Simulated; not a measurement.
# Li4H4RhZnI2, r2SCAN: a self-consistent calculation at fixed positions

Program: an electronic-structure code (development build), plane waves with its own PAW datasets. The cell is a stack of two films. It was generated, and needn't be a real material.

## Input

Lengths are in Å, energies in eV and positions fractional. Keys for the starting density, mixing and convergence are left out.

```yaml
crystal:
  lattice:
    - [4.104001, 0.032658, 0.071091]
    - [2.083875, 4.062658, 0.075501]
    - [0.197709, 0.113852, 12.316336]
  atoms:
    - { symbol: Li, position: [0.765434, 0.998222, 0.131328] }
    - { symbol: Li, position: [0.6647, 0.20274, 0.37225] }
    - { symbol: Li, position: [0.447095, 0.634109, 0.041968] }
    - { symbol: Li, position: [0.062649, 0.416528, 0.219914] }
    - { symbol: H, position: [0.972606, 0.586768, 0.028216] }
    - { symbol: H, position: [0.542047, 0.456411, 0.201568] }
    - { symbol: H, position: [0.252184, 0.039338, 0.145056] }
    - { symbol: H, position: [0.181942, 0.170366, 0.386922] }
    - { symbol: Rh, position: [0.364695, 0.806387, 0.293819] }
    - { symbol: Zn, position: [0.985483, 0.608298, 0.909549] }
    - { symbol: I, position: [0.662304, 0.274372, 0.521985] }
    - { symbol: I, position: [0.325574, 0.92862, 0.778063] }
kpoints:
  mp_grid: { grid: [5, 5, 2], shift: [0.5, 0.0, 0.5] }
magnetization:
  spin_polarized: false
scf:
  occupations: { method: fermi_dirac }
  lower_state_search: "off"
hamiltonian:
  pseudopotentials: { kind: paw }
  xc: r2scan
basis:
  ecutwfc: 500
```

## Result

- Free energy: -25680.5903 eV per cell, -2140.0492 eV per atom (its zero depends on the PAW datasets)
- Energy extrapolated to zero smearing: -25680.5395 eV per cell
- Valence electrons: 79
- k-points at the start of the run: 25
- Spin: not polarised

Electrons near each atom are the smooth valence density's integral over a sphere (radii in Å: Li 1.40, H 0.66, Rh 1.40, Zn 1.40, I 1.40). The spheres may overlap, only waves up to 11 Å⁻¹ are summed, and the values aren't ionic charges.

| Atom | Electrons |
|---|---|
| Li 1 | 2.69 |
| Li 2 | 4.07 |
| Li 3 | 2.67 |
| Li 4 | 2.89 |
| H 5 | 0.72 |
| H 6 | 0.66 |
| H 7 | 0.63 |
| H 8 | 0.60 |
| Rh 9 | 16.12 |
| Zn 10 | 11.19 |
| I 11 | 15.25 |
| I 12 | 14.99 |

Long-wave Fourier components of the smooth valence density, as its integral over the cell times exp(-iG·r), in electrons:

| h k l | d, Å | Re | Im |
|---|---|---|---|
| 0 0 1 | 12.309 | -3.84 | -1.51 |
| 0 0 2 | 6.155 | -8.40 | 15.6 |
| 0 0 3 | 4.103 | -9.67 | 9.56 |
| 0 1 0 | 4.045 | 5.66 | 8.93 |
| 0 1 1 | 3.865 | -3.01 | 20.5 |
| 0 1 -1 | 3.822 | -6.84 | 15.7 |
| 1 1 0 | 3.682 | 9.49 | -11.7 |
| 1 0 0 | 3.636 | -11.0 | -7.59 |
| 1 1 1 | 3.565 | -19.6 | -7.95 |
| 1 0 1 | 3.507 | 14.8 | -2.58 |
| 1 1 -1 | 3.491 | -16.9 | 8.33 |
| 1 0 -1 | 3.467 | 14.0 | -14.9 |
| 0 1 2 | 3.410 | -30.1 | -19.5 |
| 0 1 -2 | 3.352 | -4.57 | -19.4 |

This state isn't known to be the ground state.
